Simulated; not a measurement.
# Nd2In2, a composed functional: a self-consistent calculation at fixed positions

Program: an electronic-structure code (development build), plane waves with its own PAW datasets. The cell is a known structure type with other elements put in, at an estimated volume. It was generated, and needn't be a real material.

## Input

Lengths are in Å, energies in eV and positions fractional. Keys for the starting density, mixing and convergence are left out.

```yaml
crystal:
  lattice:
    - [4.659677, 0.0, 0.0]
    - [2.329838, -5.910659, 0.0]
    - [0.0, 0.0, -4.387006]
  atoms:
    - { symbol: Nd, position: [0.35806, 0.28388, 0.75] }
    - { symbol: Nd, position: [0.64194, 0.71612, 0.25] }
    - { symbol: In, position: [0.07009, 0.85982, 0.75] }
    - { symbol: In, position: [0.92991, 0.14018, 0.25] }
kpoints:
  mp_grid: { grid: [4, 3, 4], shift: [0.0, 0.5, 0.5] }
magnetization:
  spin_polarized: false
scf:
  occupations: { method: fermi_dirac }
  lower_state_search: "off"
hamiltonian:
  pseudopotentials: { kind: paw }
  xc: { exchange: { b88: 0.88, pbe: 0.12 }, correlation: pbe }
basis:
  ecutwfc: 420
```

## Result

- Free energy: -25936.6238 eV per cell, -6484.1559 eV per atom (its zero depends on the PAW datasets)
- Energy extrapolated to zero smearing: -25935.9524 eV per cell
- Valence electrons: 54
- k-points at the start of the run: 14
- Spin: not polarised

Electrons near each atom are the smooth valence density's integral over a sphere (radii in Å: Nd 1.40, In 1.40). The spheres may overlap, only waves up to 11 Å⁻¹ are summed, and the values aren't ionic charges.

| Atom | Electrons |
|---|---|
| Nd 1 | 11.47 |
| Nd 2 | 11.47 |
| In 3 | 11.67 |
| In 4 | 11.67 |

Long-wave Fourier components of the smooth valence density, as the integral over the cell of the density times exp(-iG·r), in electrons:

| h k l | d, Å | Re | Im |
|---|---|---|---|
| 0 1 0 | 5.911 | 9.50 | 0.00 |
| 1 0 0 | 4.335 | 5.99 | 0.00 |
| 1 1 0 | 4.335 | 5.99 | 0.00 |
| 0 1 1 | 3.523 | 1.84 | 0.00 |
| 0 1 -1 | 3.523 | -1.84 | 0.00 |
| 1 0 1 | 3.083 | 17.1 | 0.00 |
| 1 0 -1 | 3.083 | -17.1 | 0.00 |
| 1 1 1 | 3.083 | -17.1 | 0.00 |
| 1 1 -1 | 3.083 | 17.1 | 0.00 |
| 1 2 0 | 3.009 | 15.4 | 0.00 |
| 1 -1 0 | 3.009 | 15.4 | 0.00 |
| 0 2 0 | 2.955 | -14.7 | 0.00 |
| 1 2 1 | 2.481 | -16.5 | 0.00 |
| 1 2 -1 | 2.481 | 16.5 | 0.00 |

This state isn't known to be the ground state. Spin polarisation was switched off, and a magnetic state may lie much lower.
